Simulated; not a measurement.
# CeS, r2SCAN: a self-consistent calculation at fixed positions

Program: an electronic-structure code (development build), plane waves with its own PAW datasets. The cell is strained, with displaced atoms. It was generated, and needn't be a real material.

## Input

Lengths are in Å, energies in eV and positions fractional. Keys for the starting density, mixing and convergence are left out.

```yaml
crystal:
  lattice:
    - [0.032864, 2.954668, 2.934055]
    - [2.963837, 0.027559, 2.93936]
    - [2.981375, 2.977511, 0.010021]
  atoms:
    - { symbol: Ce, position: [0.008579, 0.02324, 0.966926] }
    - { symbol: S, position: [0.425145, 0.553996, 0.527919] }
kpoints:
  mp_grid: { grid: [5, 5, 5], shift: [0.5, 0.0, 0.5] }
magnetization:
  spin_polarized: false
scf:
  occupations: { method: fermi_dirac }
  lower_state_search: standard
hamiltonian:
  pseudopotentials: { kind: paw }
  xc: r2scan
basis:
  ecutwfc: 500
```

## Result

- Free energy: -7499.6941 eV per cell, -3749.8471 eV per atom (its zero depends on the PAW datasets)
- Energy extrapolated to zero smearing: -7499.6016 eV per cell
- Valence electrons: 18
- k-points at the start of the run: 63
- Spin: not polarised

Electrons near each atom are the smooth valence density's integral over a sphere (radii in Å: Ce 1.40, S 1.32). The spheres may overlap, only waves up to 11 Å⁻¹ are summed, and the values aren't ionic charges.

| Atom | Electrons |
|---|---|
| Ce 1 | 9.32 |
| S 2 | 5.46 |

Long-wave Fourier components of the smooth valence density, as the integral over the cell of the density times exp(-iG·r), in electrons:

| h k l | d, Å | Re | Im |
|---|---|---|---|
| 1 1 1 | 3.429 | 2.31 | 0.19 |
| 0 0 1 | 3.414 | 2.23 | 1.74 |
| 0 1 0 | 3.387 | 2.40 | 0.29 |
| 1 0 0 | 3.379 | 2.62 | -1.78 |
| 0 1 1 | 2.956 | 6.66 | -1.00 |
| 1 0 1 | 2.952 | 6.85 | 1.43 |
| 1 1 0 | 2.932 | 6.80 | -0.53 |
| 1 1 2 | 2.107 | 2.83 | 0.18 |
| 1 2 1 | 2.087 | 2.69 | -0.61 |
| 2 1 1 | 2.082 | 2.69 | 0.32 |
| 0 1 -1 | 2.079 | 2.64 | -0.78 |
| 1 0 -1 | 2.076 | 2.48 | 0.12 |
| 1 -1 0 | 2.071 | 2.41 | 0.85 |
| 1 2 2 | 1.792 | 0.54 | 0.22 |

This state isn't known to be the ground state. Spin polarisation was switched off, and a magnetic state may lie much lower.
